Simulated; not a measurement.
# Ho3Rb4Se4, PBE: a self-consistent calculation at fixed positions

Program: an electronic-structure code (development build), plane waves with its own PAW datasets. The cell is a crystal's, with a point defect. It was generated, and needn't be a real material.

## Input

Lengths are in Å, energies in eV and positions fractional. Keys for the starting density, mixing and convergence are left out.

```yaml
crystal:
  lattice:
    - [9.78283, 0.298791, -0.131079]
    - [0.149395, 4.904026, 0.000166]
    - [-0.105063, 0.000265, 8.045558]
  atoms:
    - { symbol: Ho, position: [0.371582, 0.272827, 0.007577] }
    - { symbol: Ho, position: [0.880651, 0.242449, 0.958038] }
    - { symbol: Ho, position: [0.631371, 0.758938, 0.019753] }
    - { symbol: Rb, position: [0.132061, 0.274637, 0.651547] }
    - { symbol: Rb, position: [0.64449, 0.237271, 0.654861] }
    - { symbol: Rb, position: [0.420732, 0.753082, 0.369041] }
    - { symbol: Rb, position: [0.861825, 0.79251, 0.355342] }
    - { symbol: Se, position: [0.157153, 0.179933, 0.225131] }
    - { symbol: Se, position: [0.616726, 0.221228, 0.203332] }
    - { symbol: Se, position: [0.36511, 0.752591, 0.81075] }
    - { symbol: Se, position: [0.897193, 0.752453, 0.804452] }
kpoints:
  mp_grid: { grid: [2, 4, 3], shift: [0.5, 0.5, 0.0] }
magnetization:
  spin_polarized: false
scf:
  occupations: { method: fermi_dirac }
  lower_state_search: "off"
hamiltonian:
  pseudopotentials: { kind: paw }
  xc: pbe
basis:
  ecutwfc: 420
```

## Result

- Free energy: -68907.3896 eV per cell, -6264.3081 eV per atom (its zero depends on the PAW datasets)
- Energy extrapolated to zero smearing: -68906.3615 eV per cell
- Valence electrons: 163
- k-points at the start of the run: 12
- Spin: not polarised

Electrons near each atom are the smooth valence density's integral over a sphere (radii in Å: Ho 1.40, Rb 1.40, Se 1.40). The spheres may overlap, only waves up to 11 Å⁻¹ are summed, and the values aren't ionic charges.

| Atom | Electrons |
|---|---|
| Ho 1 | 19.02 |
| Ho 2 | 19.04 |
| Ho 3 | 19.09 |
| Rb 4 | 7.46 |
| Rb 5 | 7.49 |
| Rb 6 | 7.47 |
| Rb 7 | 7.48 |
| Se 8 | 14.96 |
| Se 9 | 15.13 |
| Se 10 | 15.04 |
| Se 11 | 15.10 |

Long-wave Fourier components of the smooth valence density, as its integral over the cell times exp(-iG·r), in electrons:

| h k l | d, Å | Re | Im |
|---|---|---|---|
| 1 0 0 | 9.767 | -14.9 | 11.6 |
| 0 0 1 | 8.043 | 56.0 | 1.44 |
| 1 0 -1 | 6.291 | -10.9 | -0.26 |
| 1 0 1 | 6.130 | -14.4 | 22.3 |
| 0 1 0 | 4.897 | 9.50 | -15.6 |
| 2 0 0 | 4.883 | -2.58 | 16.8 |
| 1 1 0 | 4.489 | -10.4 | -7.02 |
| 1 -1 0 | 4.274 | 16.0 | 10.7 |
| 2 0 -1 | 4.224 | 35.4 | 15.9 |
| 0 1 1 | 4.185 | -24.7 | -21.5 |
| 0 1 -1 | 4.181 | 25.2 | -3.91 |
| 2 0 1 | 4.126 | -37.5 | 21.8 |
| 0 0 2 | 4.022 | -2.52 | 9.14 |
| 1 1 -1 | 3.938 | -8.00 | -13.3 |

This state isn't known to be the ground state.
